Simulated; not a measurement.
# Tl2HgGeLi4, r2SCAN: a self-consistent calculation at fixed positions

Program: an electronic-structure code (development build), plane waves with its own PAW datasets. The cell is a known structure type with other elements put in, then strained and with its atoms displaced. It was generated, and needn't be a real material.

## Input

Lengths are in Å, energies in eV and positions fractional. Keys for the starting density, mixing and convergence are left out.

```yaml
crystal:
  lattice:
    - [-3.643198, 3.677902, 3.07734]
    - [3.602963, -3.656106, 3.004]
    - [3.612391, 3.625299, -3.051571]
  atoms:
    - { symbol: Tl, position: [0.490211, 0.989105, 0.50798] }
    - { symbol: Tl, position: [0.984998, 0.472463, 0.488719] }
    - { symbol: Hg, position: [0.503942, 0.476626, 0.997707] }
    - { symbol: Ge, position: [0.012823, 0.018625, 0.992081] }
    - { symbol: Li, position: [0.391672, 0.404413, 0.346739] }
    - { symbol: Li, position: [0.59189, 0.947097, 0.998709] }
    - { symbol: Li, position: [0.077275, 0.048566, 0.660578] }
    - { symbol: Li, position: [0.948884, 0.593619, 0.99484] }
kpoints:
  mp_grid: { grid: [4, 4, 4], shift: [0.0, 0.0, 0.5] }
magnetization:
  spin_polarized: false
scf:
  occupations: { method: fermi_dirac, width: 0.106 }
  lower_state_search: "off"
hamiltonian:
  pseudopotentials: { kind: paw }
  xc: r2scan
basis:
  ecutwfc: 500
```

## Result

- Free energy: -41868.0748 eV per cell, -5233.5093 eV per atom (its zero depends on the PAW datasets)
- Energy extrapolated to zero smearing: -41868.0279 eV per cell
- Valence electrons: 72
- k-points at the start of the run: 32
- Spin: not polarised

Electrons near each atom are the smooth valence density's integral over a sphere (radii in Å: Tl 1.40, Hg 1.40, Ge 1.40, Li 1.40). The spheres may overlap, only waves up to 11 Å⁻¹ are summed, and the values aren't ionic charges.

| Atom | Electrons |
|---|---|
| Tl 1 | 11.31 |
| Tl 2 | 11.31 |
| Hg 3 | 18.69 |
| Ge 4 | 12.97 |
| Li 5 | 2.97 |
| Li 6 | 2.77 |
| Li 7 | 3.10 |
| Li 8 | 2.84 |

Long-wave Fourier components of the smooth valence density, as its integral over the cell times exp(-iG·r), in electrons:

| h k l | d, Å | Re | Im |
|---|---|---|---|
| 1 -1 0 | 5.154 | 10.2 | -1.79 |
| 0 0 1 | 5.111 | 10.7 | 0.80 |
| 1 0 0 | 4.689 | -3.97 | -0.76 |
| 1 0 -1 | 4.680 | -4.05 | 0.11 |
| 0 1 -1 | 4.657 | -3.71 | -4.51 |
| 0 1 0 | 4.620 | -3.60 | -4.72 |
| 1 -1 1 | 3.651 | 37.4 | -1.79 |
| 1 -1 -1 | 3.607 | 36.0 | -3.55 |
| 1 1 -1 | 3.040 | 28.8 | 1.62 |
| 2 -1 0 | 2.894 | -2.75 | -3.63 |
| 2 -1 -1 | 2.881 | -2.81 | -3.84 |
| 1 -2 1 | 2.865 | -2.22 | 11.5 |
| 1 0 1 | 2.865 | -2.61 | 3.97 |
| 0 1 -2 | 2.864 | -3.26 | 2.58 |

This state isn't known to be the ground state.
